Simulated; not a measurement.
# Sr6Ge4N4, r2SCAN: a self-consistent calculation at fixed positions

Program: an electronic-structure code (development build), plane waves with its own PAW datasets. The cell is strained, with displaced atoms. It was generated, and needn't be a real material.

## Input

Lengths are in Å, energies in eV and positions fractional. Keys for the starting density, mixing and convergence are left out.

```yaml
crystal:
  lattice:
    - [8.793321, 0.028447, -0.073237]
    - [0.01223, 3.859629, -0.044884]
    - [-3.65476, -0.114681, 8.706096]
  atoms:
    - { symbol: Sr, position: [0.324964, 0.255418, 0.95197] }
    - { symbol: Sr, position: [0.693747, 0.723205, 0.054707] }
    - { symbol: Sr, position: [0.525096, 0.237292, 0.680837] }
    - { symbol: Sr, position: [0.49303, 0.720027, 0.344275] }
    - { symbol: Sr, position: [0.138342, 0.263785, 0.363032] }
    - { symbol: Sr, position: [0.874346, 0.76495, 0.638788] }
    - { symbol: Ge, position: [0.757278, 0.257108, 0.349271] }
    - { symbol: Ge, position: [0.226722, 0.752257, 0.650938] }
    - { symbol: Ge, position: [0.909042, 0.278212, 0.934224] }
    - { symbol: Ge, position: [0.073335, 0.750206, 0.049496] }
    - { symbol: "N", position: [0.683533, 0.243096, 0.511319] }
    - { symbol: "N", position: [0.325758, 0.752751, 0.496853] }
    - { symbol: "N", position: [0.588704, 0.277999, 0.198839] }
    - { symbol: "N", position: [0.436872, 0.782254, 0.829765] }
kpoints:
  mp_grid: { grid: [3, 5, 2], shift: [0.0, 0.0, 0.5] }
magnetization:
  spin_polarized: false
scf:
  occupations: { method: fermi_dirac }
  lower_state_search: "off"
hamiltonian:
  pseudopotentials: { kind: paw }
  xc: r2scan
basis:
  ecutwfc: 500
```

## Result

- Free energy: -40091.0834 eV per cell, -2863.6488 eV per atom (its zero depends on the PAW datasets)
- Energy extrapolated to zero smearing: -40091.0489 eV per cell
- Valence electrons: 136
- k-points at the start of the run: 15
- Spin: not polarised

Electrons near each atom are the smooth valence density's integral over a sphere (radii in Å: Sr 1.40, Ge 1.40, N 1.02). The spheres may overlap, only waves up to 11 Å⁻¹ are summed, and the values aren't ionic charges.

| Atom | Electrons |
|---|---|
| Sr 1 | 8.12 |
| Sr 2 | 8.15 |
| Sr 3 | 8.17 |
| Sr 4 | 8.22 |
| Sr 5 | 8.12 |
| Sr 6 | 8.15 |
| Ge 7 | 14.30 |
| Ge 8 | 13.33 |
| Ge 9 | 13.14 |
| Ge 10 | 13.10 |
| N 11 | 4.91 |
| N 12 | 4.84 |
| N 13 | 5.15 |
| N 14 | 4.83 |

Long-wave Fourier components of the smooth valence density, as the integral over the cell of the density times exp(-iG·r), in electrons:

| h k l | d, Å | Re | Im |
|---|---|---|---|
| 0 0 1 | 8.674 | 0.15 | 1.61 |
| 1 0 0 | 8.079 | 0.12 | 3.14 |
| 1 0 -1 | 7.593 | 0.97 | -0.53 |
| 1 0 1 | 5.008 | 27.5 | 2.16 |
| 1 0 -2 | 4.665 | 24.6 | 1.29 |
| 2 0 -1 | 4.384 | 37.9 | 1.28 |
| 0 0 2 | 4.337 | 14.6 | 3.05 |
| 2 0 0 | 4.040 | -7.91 | -1.68 |
| 0 1 0 | 3.859 | -3.71 | -0.05 |
| 2 0 -2 | 3.796 | 12.3 | 2.05 |
| 0 1 -1 | 3.557 | 9.29 | -3.02 |
| 0 1 1 | 3.495 | -13.7 | 3.76 |
| 1 -1 0 | 3.486 | -25.9 | -4.33 |
| 1 1 0 | 3.478 | 24.4 | 0.17 |

This state isn't known to be the ground state.
